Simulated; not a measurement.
# PLiS4Zn, a composed functional: a self-consistent calculation at fixed positions

Program: an electronic-structure code (development build), plane waves with its own PAW datasets. The cell is a known structure type with other elements put in, at an estimated volume, with no exact symmetry. It was generated, and needn't be a real material.

## Input

Lengths are in Å, energies in eV and positions fractional. Keys for the starting density, mixing and convergence are left out.

```yaml
crystal:
  lattice:
    - [-0.00714016, 5.6139205, 0.008769]
    - [5.62440818, -0.00714016, -0.00261294]
    - [2.81066307, 2.79657937, -4.3624692]
  atoms:
    - { symbol: P, position: [0.733831, 0.253556, 0.469464] }
    - { symbol: Li, position: [0.527374, 0.510749, 0.971528] }
    - { symbol: S, position: [0.4161, 0.9506, 0.725972] }
    - { symbol: S, position: [0.103878, 0.146176, 0.232897] }
    - { symbol: S, position: [0.865961, 0.332741, 0.755591] }
    - { symbol: S, position: [0.649868, 0.575761, 0.255604] }
    - { symbol: Zn, position: [0.009213, 0.009054, 0.993943] }
kpoints:
  mp_grid: { grid: [4, 4, 4], shift: [0.0, 0.5, 0.0] }
magnetization:
  spin_polarized: false
scf:
  occupations: { method: gaussian, width: 0.2387 }
  lower_state_search: "off"
hamiltonian:
  pseudopotentials: { kind: paw }
  xc: { exchange: { rpbe: 0.41, slater: 0.59 }, correlation: lyp }
basis:
  ecutwfc: 420
```

## Result

- Free energy: -7696.8237 eV per cell, -1099.5462 eV per atom (its zero depends on the PAW datasets)
- Energy extrapolated to zero smearing: -7696.8237 eV per cell
- Valence electrons: 44
- k-points at the start of the run: 32
- Spin: not polarised

Electrons near each atom are the smooth valence density's integral over a sphere (radii in Å: P 1.39, Li 1.40, S 1.32, Zn 1.40). The spheres may overlap, only waves up to 11 Å⁻¹ are summed, and the values aren't ionic charges.

| Atom | Electrons |
|---|---|
| P 1 | 5.86 |
| Li 2 | 3.11 |
| S 3 | 5.80 |
| S 4 | 5.45 |
| S 5 | 5.40 |
| S 6 | 5.69 |
| Zn 7 | 11.88 |

Long-wave Fourier components of the smooth valence density, as the integral over the cell of the density times exp(-iG·r), in electrons:

| h k l | d, Å | Re | Im |
|---|---|---|---|
| 0 1 1 | 4.730 | 8.01 | 4.90 |
| 1 0 0 | 4.729 | 7.55 | 4.83 |
| 0 1 0 | 4.726 | 8.42 | -7.49 |
| 1 0 1 | 4.715 | 9.55 | -4.75 |
| 0 0 1 | 4.365 | 8.92 | 0.27 |
| 1 -1 0 | 3.978 | 8.66 | -1.31 |
| 1 1 1 | 3.968 | 8.41 | -3.44 |
| 1 -1 -1 | 2.945 | 12.7 | 9.01 |
| 1 1 0 | 2.939 | 11.1 | -10.5 |
| 1 -1 1 | 2.936 | 11.6 | -8.43 |
| 1 1 2 | 2.934 | 11.3 | 10.4 |
| 0 2 1 | 2.812 | 3.44 | -0.71 |
| 2 0 1 | 2.807 | 2.30 | 0.29 |
| 1 0 -1 | 2.587 | 6.51 | -0.29 |

This state isn't known to be the ground state.
